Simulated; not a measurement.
# O8V2In2, PBE: a self-consistent calculation at fixed positions

Program: an electronic-structure code (development build), plane waves with its own PAW datasets. The cell is disordered. It was generated, and needn't be a real material.

## Input

Lengths are in Å, energies in eV and positions fractional. Keys for the starting density, mixing and convergence are left out.

```yaml
crystal:
  lattice:
    - [6.411162, -0.745264, 0.004349]
    - [-0.17784, 5.1207, 0.65667]
    - [0.823405, 0.311922, 5.165076]
  atoms:
    - { symbol: O, position: [0.180871, 0.07607, 0.229805] }
    - { symbol: O, position: [0.732149, 0.302043, 0.077576] }
    - { symbol: O, position: [0.961624, 0.129738, 0.948622] }
    - { symbol: O, position: [0.907537, 0.85059, 0.262609] }
    - { symbol: V, position: [0.094917, 0.62859, 0.782069] }
    - { symbol: V, position: [0.653025, 0.770866, 0.924823] }
    - { symbol: O, position: [0.968967, 0.374138, 0.256885] }
    - { symbol: O, position: [0.796155, 0.254234, 0.6886] }
    - { symbol: O, position: [0.978051, 0.038147, 0.542835] }
    - { symbol: O, position: [0.278121, 0.483058, 0.167047] }
    - { symbol: In, position: [0.497072, 0.9446, 0.414999] }
    - { symbol: In, position: [0.41799, 0.262923, 0.813384] }
kpoints:
  mp_grid: { grid: [3, 4, 4], shift: [0.0, 0.5, 0.0] }
magnetization:
  spin_polarized: false
scf:
  occupations: { method: fermi_dirac }
  lower_state_search: "off"
hamiltonian:
  pseudopotentials: { kind: paw }
  xc: pbe
basis:
  ecutwfc: 420
```

## Result

- Free energy: -21527.6254 eV per cell, -1793.9688 eV per atom (its zero depends on the PAW datasets)
- Energy extrapolated to zero smearing: -21527.3519 eV per cell
- Valence electrons: 100
- k-points at the start of the run: 24
- Spin: not polarised

Electrons near each atom are the smooth valence density's integral over a sphere (radii in Å: O 0.95, V 1.40, In 1.40). The spheres may overlap, only waves up to 11 Å⁻¹ are summed, and the values aren't ionic charges.

| Atom | Electrons |
|---|---|
| O 1 | 5.32 |
| O 2 | 5.36 |
| O 3 | 5.28 |
| O 4 | 5.26 |
| V 5 | 11.41 |
| V 6 | 11.54 |
| O 7 | 5.22 |
| O 8 | 5.34 |
| O 9 | 5.27 |
| O 10 | 5.33 |
| In 11 | 11.32 |
| In 12 | 11.34 |

Long-wave Fourier components of the smooth valence density, as its integral over the cell times exp(-iG·r), in electrons:

| h k l | d, Å | Re | Im |
|---|---|---|---|
| 1 0 0 | 6.277 | 5.44 | 3.82 |
| 0 0 1 | 5.069 | 12.1 | 4.41 |
| 0 1 0 | 4.999 | 8.57 | -6.49 |
| 1 0 1 | 4.348 | -2.29 | 0.81 |
| 1 -1 0 | 4.307 | -2.37 | 8.18 |
| 0 1 1 | 3.994 | -12.3 | -9.07 |
| 1 0 -1 | 3.635 | 1.46 | 7.15 |
| 1 1 0 | 3.606 | -5.73 | 4.73 |
| 1 -1 -1 | 3.372 | 4.54 | 4.66 |
| 1 1 1 | 3.368 | -13.2 | 5.27 |
| 0 1 -1 | 3.242 | -11.5 | 5.14 |
| 1 -1 1 | 3.200 | 13.9 | -0.88 |
| 2 0 0 | 3.138 | 10.8 | -0.11 |
| 2 0 1 | 2.916 | -6.86 | -4.13 |

This state isn't known to be the ground state.
